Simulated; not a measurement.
# AgHg2Ti, r2SCAN: a self-consistent calculation at fixed positions

Program: an electronic-structure code (development build), plane waves with its own PAW datasets. The cell matches entry 1509376 of the Crystallography Open Database, at 1.040 times its volume per atom.

## Input

Lengths are in Å, energies in eV and positions fractional. Keys for the starting density, mixing and convergence are left out.

```yaml
crystal:
  lattice:
    - [4.204328, 0.0, 0.0]
    - [0.0, 4.204328, 0.0]
    - [0.0, 0.0, 4.11315]
  atoms:
    - { symbol: Ag, position: [0.0, 0.0, 0.0] }
    - { symbol: Hg, position: [0.0, 0.5, 0.5] }
    - { symbol: Hg, position: [0.5, 0.0, 0.5] }
    - { symbol: Ti, position: [0.5, 0.5, 0.0] }
kpoints:
  mp_grid: { grid: [4, 4, 5], shift: [0.5, 0.5, 0.5] }
magnetization:
  spin_polarized: false
scf:
  occupations: { method: fermi_dirac, width: 0.0203 }
  lower_state_search: "off"
hamiltonian:
  pseudopotentials: { kind: paw }
  xc: r2scan
basis:
  ecutwfc: 500
```

## Result

- Free energy: -37763.4608 eV per cell, -9440.8652 eV per atom (its zero depends on the PAW datasets)
- Energy extrapolated to zero smearing: -37763.4570 eV per cell
- Valence electrons: 71
- k-points at the start of the run: 9
- Spin: not polarised

Electrons near each atom are the smooth valence density's integral over a sphere (radii in Å: Ag 1.40, Hg 1.40, Ti 1.40). The spheres may overlap, only waves up to 11 Å⁻¹ are summed, and the values aren't ionic charges.

| Atom | Electrons |
|---|---|
| Ag 1 | 18.19 |
| Hg 2 | 18.78 |
| Hg 3 | 18.78 |
| Ti 4 | 10.64 |

Long-wave Fourier components of the smooth valence density, as its integral over the cell times exp(-iG·r), in electrons:

| h k l | d, Å | Re | Im |
|---|---|---|---|
| 0 1 0 | 4.204 | 6.25 | 0.00 |
| 1 0 0 | 4.204 | 6.25 | 0.00 |
| 0 0 1 | 4.113 | -6.71 | 0.00 |
| 1 1 0 | 2.973 | -5.14 | 0.00 |
| 1 -1 0 | 2.973 | -5.14 | 0.00 |
| 0 1 1 | 2.940 | 5.39 | 0.00 |
| 0 1 -1 | 2.940 | 5.39 | 0.00 |
| 1 0 1 | 2.940 | 5.39 | 0.00 |
| 1 0 -1 | 2.940 | 5.39 | 0.00 |
| 1 1 1 | 2.409 | 36.4 | 0.00 |
| 1 1 -1 | 2.409 | 36.4 | 0.00 |
| 1 -1 1 | 2.409 | 36.4 | 0.00 |
| 1 -1 -1 | 2.409 | 36.4 | 0.00 |
| 0 2 0 | 2.102 | 30.7 | 0.00 |

This state isn't known to be the ground state.
